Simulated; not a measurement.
# Te2Tm2, r2SCAN +U: a self-consistent calculation at fixed positions

Program: an electronic-structure code (development build), plane waves with its own PAW datasets. The cell matches entry 1527198 of the Crystallography Open Database, at 0.967 times its volume per atom.

## Input

Lengths are in Å, energies in eV and positions fractional. Keys for the starting density, mixing and convergence are left out.

```yaml
crystal:
  lattice:
    - [0.0, 3.13761156, 3.13761156]
    - [3.13761156, 0.0, 3.13761156]
    - [6.27522313, 6.27522313, 0.0]
  atoms:
    - { symbol: Te, position: [0.5, 0.5, 0.25] }
    - { symbol: Te, position: [0.5, 0.5, 0.75] }
    - { symbol: Tm, position: [0.0, 0.0, 0.0], spin: 2.0 }
    - { symbol: Tm, position: [0.0, 0.0, 0.5], spin: -2.0 }
kpoints:
  mp_grid: { grid: [5, 5, 3], shift: [0.0, 0.0, 0.0] }
magnetization:
  spin_polarized: true
scf:
  occupations: { method: fermi_dirac }
hamiltonian:
  pseudopotentials: { kind: paw }
  xc: r2scan
  hubbard:
    projectors: all-electron-ortho-atomic
    sites: [{ species: Tm, l: f, u_eff: 6.16 }]
basis:
  ecutwfc: 500
```

## Result

- Free energy: -39841.6337 eV per cell, -9960.4084 eV per atom (its zero depends on the PAW datasets)
- Energy extrapolated to zero smearing: -39841.6322 eV per cell
- Valence electrons: 78
- k-points at the start of the run: 24
- Spin: collinear
- Total spin moment of the cell: about 0.0 μB

Electrons near each atom are the smooth valence density's integral over a sphere (radii in Å: Te 1.40, Tm 1.40). The spheres may overlap, only waves up to 11 Å⁻¹ are summed, and the values aren't ionic charges. The spin moments are the program's own, from other spheres that don't overlap.

| Atom | Electrons | Spin moment, μB |
|---|---|---|
| Te 1 | 14.40 | 0.00 |
| Te 2 | 14.40 | 0.00 |
| Tm 3 | 20.93 | 1.02 |
| Tm 4 | 20.93 | -1.02 |

Long-wave Fourier components of the smooth valence density, as its integral over the cell times exp(-iG·r), in electrons:

| h k l | d, Å | Re | Im |
|---|---|---|---|
| 0 0 2 | 3.623 | 12.9 | 0.00 |
| 1 0 0 | 3.623 | 12.9 | 0.00 |
| 1 1 2 | 3.623 | 12.9 | 0.00 |
| 0 1 0 | 3.623 | 12.9 | 0.00 |
| 0 1 2 | 3.138 | 52.2 | 0.00 |
| 1 0 2 | 3.138 | 52.2 | 0.00 |
| 1 1 0 | 3.138 | 52.2 | 0.00 |
| 1 0 -2 | 2.219 | 39.5 | 0.00 |
| 0 1 -2 | 2.219 | 39.5 | 0.00 |
| 1 1 4 | 2.219 | 39.5 | 0.00 |
| 1 -1 0 | 2.219 | 39.5 | 0.00 |
| 2 1 2 | 2.219 | 39.5 | 0.00 |
| 1 2 2 | 2.219 | 39.5 | 0.00 |
| 1 1 -2 | 1.892 | 11.4 | 0.00 |

This state isn't known to be the ground state. An open f shell has many self-consistent states, and a run often ends in a higher one.
